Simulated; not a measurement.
# Sr2Fe2O4, r2SCAN +U: a self-consistent calculation at fixed positions

Program: an electronic-structure code (development build), plane waves with its own PAW datasets. The cell matches entry 4124111 of the Crystallography Open Database, at 0.996 times its volume per atom.

## Input

Lengths are in Å, energies in eV and positions fractional. Keys for the starting density, mixing and convergence are left out.

```yaml
crystal:
  lattice:
    - [3.98542189, 0.0, 0.0]
    - [0.0, 7.97084377, 0.0]
    - [0.0, 0.0, 3.46989249]
  atoms:
    - { symbol: Sr, position: [0.5, 0.25, 0.5], spin: 0.0 }
    - { symbol: Sr, position: [0.5, 0.75, 0.5], spin: 0.0 }
    - { symbol: Fe, position: [0.0, 0.0, 0.0], spin: 4.0 }
    - { symbol: Fe, position: [0.0, 0.5, 0.0], spin: -4.0 }
    - { symbol: O, position: [0.5, 0.0, 0.0], spin: 0.0 }
    - { symbol: O, position: [0.5, 0.5, 0.0], spin: 0.0 }
    - { symbol: O, position: [0.0, 0.25, 0.0], spin: 0.0 }
    - { symbol: O, position: [0.0, 0.75, 0.0], spin: 0.0 }
kpoints:
  mp_grid: { grid: [5, 3, 5], shift: [0.5, 0.0, 0.0] }
magnetization:
  spin_polarized: true
scf:
  occupations: { method: fermi_dirac }
hamiltonian:
  pseudopotentials: { kind: paw }
  xc: r2scan
  hubbard:
    projectors: all-electron-ortho-atomic
    sites: [{ species: Fe, l: d, u_eff: 5.14 }]
basis:
  ecutwfc: 500
```

## Result

- Free energy: -18360.8948 eV per cell, -2295.1118 eV per atom (its zero depends on the PAW datasets)
- Energy extrapolated to zero smearing: -18360.8947 eV per cell
- Valence electrons: 76
- k-points at the start of the run: 18
- Spin: collinear
- Total spin moment of the cell: about 0.0 μB

Electrons near each atom are the smooth valence density's integral over a sphere (radii in Å: Sr 1.40, Fe 1.40, O 0.95). The spheres may overlap, only waves up to 11 Å⁻¹ are summed, and the values aren't ionic charges. The spin moments are the program's own, from other spheres that don't overlap.

| Atom | Electrons | Spin moment, μB |
|---|---|---|
| Sr 1 | 8.11 | 0.00 |
| Sr 2 | 8.11 | 0.00 |
| Fe 3 | 15.69 | 3.41 |
| Fe 4 | 15.69 | -3.41 |
| O 5 | 5.75 | 0.09 |
| O 6 | 5.75 | -0.09 |
| O 7 | 5.75 | 0.00 |
| O 8 | 5.75 | 0.00 |

Long-wave Fourier components of the smooth valence density, as its integral over the cell times exp(-iG·r), in electrons:

| h k l | d, Å | Re | Im |
|---|---|---|---|
| 1 0 0 | 3.985 | 13.2 | 0.00 |
| 0 2 0 | 3.985 | 13.2 | 0.00 |
| 0 0 1 | 3.470 | 33.2 | 0.00 |
| 1 2 0 | 2.818 | 12.9 | 0.00 |
| 1 -2 0 | 2.818 | 12.9 | 0.00 |
| 1 0 1 | 2.617 | 28.5 | 0.00 |
| 1 0 -1 | 2.617 | 28.5 | 0.00 |
| 0 2 1 | 2.617 | 28.5 | 0.00 |
| 0 2 -1 | 2.617 | 28.5 | 0.00 |
| 1 2 1 | 2.188 | -1.17 | 0.00 |
| 1 2 -1 | 2.188 | -1.17 | 0.00 |
| 1 -2 1 | 2.188 | -1.17 | 0.00 |
| 1 -2 -1 | 2.188 | -1.17 | 0.00 |
| 2 0 0 | 1.993 | 33.8 | 0.00 |

This state isn't known to be the ground state.
